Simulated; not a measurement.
# O2C6F10, a composed functional: a self-consistent calculation at fixed positions

Program: an electronic-structure code (development build), plane waves with its own PAW datasets. The system is an isolated atom, molecule or cluster in a periodic box.

## Input

Lengths are in Å, energies in eV and positions fractional. Keys for the starting density, mixing and convergence are left out.

```yaml
crystal:
  lattice:
    - [18.12798, 0.0, 0.0]
    - [0.0, 15.541158, 0.0]
    - [0.0, 0.0, 17.14329]
  atoms:
    - { symbol: O, position: [0.355055782, 0.618310365, 0.515913004] }
    - { symbol: C, position: [0.366628576, 0.572272201, 0.456880369] }
    - { symbol: C, position: [0.434373198, 0.512996705, 0.456657504] }
    - { symbol: C, position: [0.439499828, 0.458753468, 0.527433039] }
    - { symbol: C, position: [0.488473916, 0.495110649, 0.58819493] }
    - { symbol: C, position: [0.569405874, 0.484148535, 0.573100706] }
    - { symbol: C, position: [0.601011783, 0.455571299, 0.508640634] }
    - { symbol: O, position: [0.324673709, 0.585715116, 0.389002477] }
    - { symbol: F, position: [0.433910256, 0.467415535, 0.390252315] }
    - { symbol: F, position: [0.494010528, 0.566371687, 0.453338124] }
    - { symbol: F, position: [0.370388378, 0.450256111, 0.556378973] }
    - { symbol: F, position: [0.458774021, 0.378715567, 0.508355547] }
    - { symbol: F, position: [0.476240911, 0.57372926, 0.601345215] }
    - { symbol: F, position: [0.474511133, 0.450296237, 0.656677438] }
    - { symbol: F, position: [0.615885692, 0.50395489, 0.632761563] }
    - { symbol: F, position: [0.675326291, 0.448532827, 0.505940955] }
    - { symbol: F, position: [0.568553632, 0.42928737, 0.44615801] }
    - { symbol: F, position: [0.367514269, 0.621284433, 0.343322562] }
kpoints:
  mp_grid: { grid: [1, 1, 1], shift: [0.0, 0.0, 0.0] }
magnetization:
  spin_polarized: false
scf:
  occupations: { method: fixed }
  lower_state_search: "off"
hamiltonian:
  pseudopotentials: { kind: paw }
  xc: { exchange: { rpw86: 0.35, rpbe: 0.65 }, correlation: pbe }
basis:
  ecutwfc: 420
```

## Result

- Free energy: -10764.2925 eV per cell, -598.0163 eV per atom (its zero depends on the PAW datasets)
- Valence electrons: 106
- k-points at the start of the run: 1
- Spin: not polarised

Electrons near each atom are the smooth valence density's integral over a sphere (radii in Å: O 0.95, C 1.06, F 0.96). The spheres may overlap, only waves up to 11 Å⁻¹ are summed, and the values aren't ionic charges.

| Atom | Electrons |
|---|---|
| O 1 | 5.83 |
| C 2 | 5.14 |
| C 3 | 5.41 |
| C 4 | 5.57 |
| C 5 | 5.73 |
| C 6 | 5.05 |
| C 7 | 5.54 |
| O 8 | 6.24 |
| F 9 | 6.86 |
| F 10 | 6.85 |
| F 11 | 6.86 |
| F 12 | 6.88 |
| F 13 | 6.96 |
| F 14 | 6.82 |
| F 15 | 6.81 |
| F 16 | 6.82 |
| F 17 | 6.90 |
| F 18 | 7.06 |

Long-wave Fourier components of the smooth valence density, as its integral over the cell times exp(-iG·r), in electrons:

| h k l | d, Å | Re | Im |
|---|---|---|---|
| 1 0 0 | 18.128 | -84.6 | -15.7 |
| 0 0 1 | 17.143 | -89.3 | 3.05 |
| 0 1 0 | 15.541 | -94.3 | 1.75 |
| 1 0 1 | 12.456 | 61.2 | 6.83 |
| 1 0 -1 | 12.456 | 81.0 | 17.1 |
| 1 1 0 | 11.799 | 86.7 | 12.4 |
| 1 -1 0 | 11.799 | 64.5 | 10.5 |
| 0 1 1 | 11.514 | 85.7 | -4.24 |
| 0 1 -1 | 11.514 | 73.2 | 4.85 |
| 1 1 1 | 9.719 | -67.7 | -10.0 |
| 1 1 -1 | 9.719 | -77.2 | -11.1 |
| 1 -1 1 | 9.719 | -42.3 | 4.41 |
| 1 -1 -1 | 9.719 | -66.6 | -17.8 |
| 2 0 0 | 9.064 | 37.3 | 22.5 |

This state isn't known to be the ground state.
